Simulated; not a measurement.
# Te18Cr6Ge6, a composed functional: a self-consistent calculation at fixed positions

Program: an electronic-structure code (development build), plane waves with its own PAW datasets. The cell is a slab in vacuum. It was generated, and needn't be a real material.

## Input

Lengths are in Å, energies in eV and positions fractional. Keys for the starting density, mixing and convergence are left out.

```yaml
crystal:
  lattice:
    - [6.861677, 0.0, 0.0]
    - [-3.364346, -7.405524, 0.0]
    - [0.0, 0.0, 25.508107]
  atoms:
    - { symbol: Te, position: [0.873941, 0.767998, 0.02066], spin: 0.0 }
    - { symbol: Te, position: [0.487936, 0.010414, 0.248242], spin: 0.0 }
    - { symbol: Te, position: [0.128737, 0.261784, 0.476431], spin: 0.0 }
    - { symbol: Te, position: [0.966031, 0.955548, 0.188155], spin: 0.0 }
    - { symbol: Te, position: [0.600545, 0.208017, 0.413762], spin: 0.0 }
    - { symbol: Te, position: [0.22132, 0.446665, 0.638698], spin: 0.0 }
    - { symbol: Te, position: [0.38005, 0.864581, 0.108857], spin: 0.0 }
    - { symbol: Te, position: [0.00074, 0.109184, 0.334751], spin: 0.0 }
    - { symbol: Te, position: [0.629886, 0.367597, 0.558625], spin: 0.0 }
    - { symbol: Te, position: [0.846181, 0.423218, 0.150052], spin: 0.0 }
    - { symbol: Te, position: [0.459187, 0.675895, 0.378839], spin: 0.0 }
    - { symbol: Te, position: [0.091411, 0.911695, 0.603166], spin: 0.0 }
    - { symbol: Te, position: [0.376933, 0.489754, 0.215714], spin: 0.0 }
    - { symbol: Te, position: [0.003206, 0.749217, 0.435851], spin: 0.0 }
    - { symbol: Te, position: [0.624162, 0.986221, 0.667814], spin: 0.0 }
    - { symbol: Te, position: [0.324861, 0.319077, 0.067699], spin: 0.0 }
    - { symbol: Te, position: [0.957386, 0.584327, 0.294985], spin: 0.0 }
    - { symbol: Te, position: [0.586178, 0.831352, 0.519462], spin: 0.0 }
    - { symbol: Cr, position: [0.309515, 0.006464, 0.014278], spin: 3.0 }
    - { symbol: Cr, position: [0.942678, 0.256476, 0.239315], spin: 3.0 }
    - { symbol: Cr, position: [0.558372, 0.494199, 0.464994], spin: 3.0 }
    - { symbol: Cr, position: [0.405087, 0.19407, 0.16234], spin: 3.0 }
    - { symbol: Cr, position: [0.042278, 0.44002, 0.389954], spin: 3.0 }
    - { symbol: Cr, position: [0.661729, 0.677761, 0.612797], spin: 3.0 }
    - { symbol: Ge, position: [0.927676, 0.259194, 0.073201], spin: 0.0 }
    - { symbol: Ge, position: [0.567283, 0.512526, 0.29933], spin: 0.0 }
    - { symbol: Ge, position: [0.192722, 0.753624, 0.525975], spin: 0.0 }
    - { symbol: Ge, position: [0.778655, 0.934908, 0.100859], spin: 0.0 }
    - { symbol: Ge, position: [0.407986, 0.18436, 0.324271], spin: 0.0 }
    - { symbol: Ge, position: [0.039727, 0.436747, 0.55335], spin: 0.0 }
kpoints:
  mp_grid: { grid: [3, 3, 1], shift: [0.5, 0.5, 0.0] }
magnetization:
  spin_polarized: true
scf:
  occupations: { method: fermi_dirac }
hamiltonian:
  pseudopotentials: { kind: paw }
  xc: { exchange: r2scan, correlation: pbe }
basis:
  ecutwfc: 500
```

## Result

- Free energy: -172009.8007 eV per cell, -5733.6600 eV per atom (its zero depends on the PAW datasets)
- Energy extrapolated to zero smearing: -172009.6744 eV per cell
- Valence electrons: 456
- k-points at the start of the run: 5
- Spin: collinear

Electrons near each atom are the smooth valence density's integral over a sphere (radii in Å: Te 1.40, Cr 1.40, Ge 1.40). The spheres may overlap, only waves up to 11 Å⁻¹ are summed, and the values aren't ionic charges. The spin moments are the program's own, from other spheres that don't overlap.

| Atom | Electrons | Spin moment, μB |
|---|---|---|
| Te 1 | 14.05 | -0.12 |
| Te 2 | 14.11 | -0.12 |
| Te 3 | 14.11 | -0.13 |
| Te 4 | 14.13 | -0.06 |
| Te 5 | 14.12 | -0.12 |
| Te 6 | 14.10 | -0.15 |
| Te 7 | 14.12 | -0.14 |
| Te 8 | 14.10 | -0.12 |
| Te 9 | 14.13 | -0.14 |
| Te 10 | 14.13 | -0.09 |
| Te 11 | 14.09 | -0.13 |
| Te 12 | 14.05 | -0.21 |
| Te 13 | 14.18 | -0.10 |
| Te 14 | 14.08 | -0.13 |
| Te 15 | 13.87 | -0.83 |
| Te 16 | 14.16 | -0.09 |
| Te 17 | 14.14 | -0.09 |
| Te 18 | 14.11 | -0.17 |
| Cr 19 | 12.78 | 3.93 |
| Cr 20 | 12.87 | 3.40 |
| Cr 21 | 12.93 | 3.29 |
| Cr 22 | 12.92 | 3.35 |
| Cr 23 | 12.92 | 3.29 |
| Cr 24 | 12.83 | 3.51 |
| Ge 25 | 12.88 | 0.17 |
| Ge 26 | 13.09 | 0.02 |
| Ge 27 | 13.04 | 0.02 |
| Ge 28 | 12.98 | 0.06 |
| Ge 29 | 12.98 | 0.02 |
| Ge 30 | 13.02 | 0.03 |

Long-wave Fourier components of the smooth valence density, as the integral over the cell of the density times exp(-iG·r), in electrons:

| h k l | d, Å | Re | Im |
|---|---|---|---|
| 0 0 1 | 25.508 | -94.2 | -154 |
| 0 0 2 | 12.754 | 43.2 | -82.6 |
| 0 0 3 | 8.503 | 7.30 | -0.62 |
| 0 1 0 | 7.405 | -10.7 | -19.1 |
| 0 1 1 | 7.112 | 12.8 | -9.77 |
| 0 1 -1 | 7.112 | 96.7 | -19.4 |
| 0 1 2 | 6.404 | -0.89 | 2.03 |
| 0 1 -2 | 6.404 | -11.9 | 56.6 |
| 0 0 4 | 6.377 | -20.3 | -37.4 |
| 1 0 0 | 6.247 | -0.97 | -5.65 |
| 1 -1 0 | 6.205 | 11.0 | 3.05 |
| 1 0 1 | 6.068 | 5.01 | -0.57 |
| 1 0 -1 | 6.068 | 8.68 | 3.31 |
| 1 -1 1 | 6.029 | -4.05 | -16.5 |

This state isn't known to be the ground state.
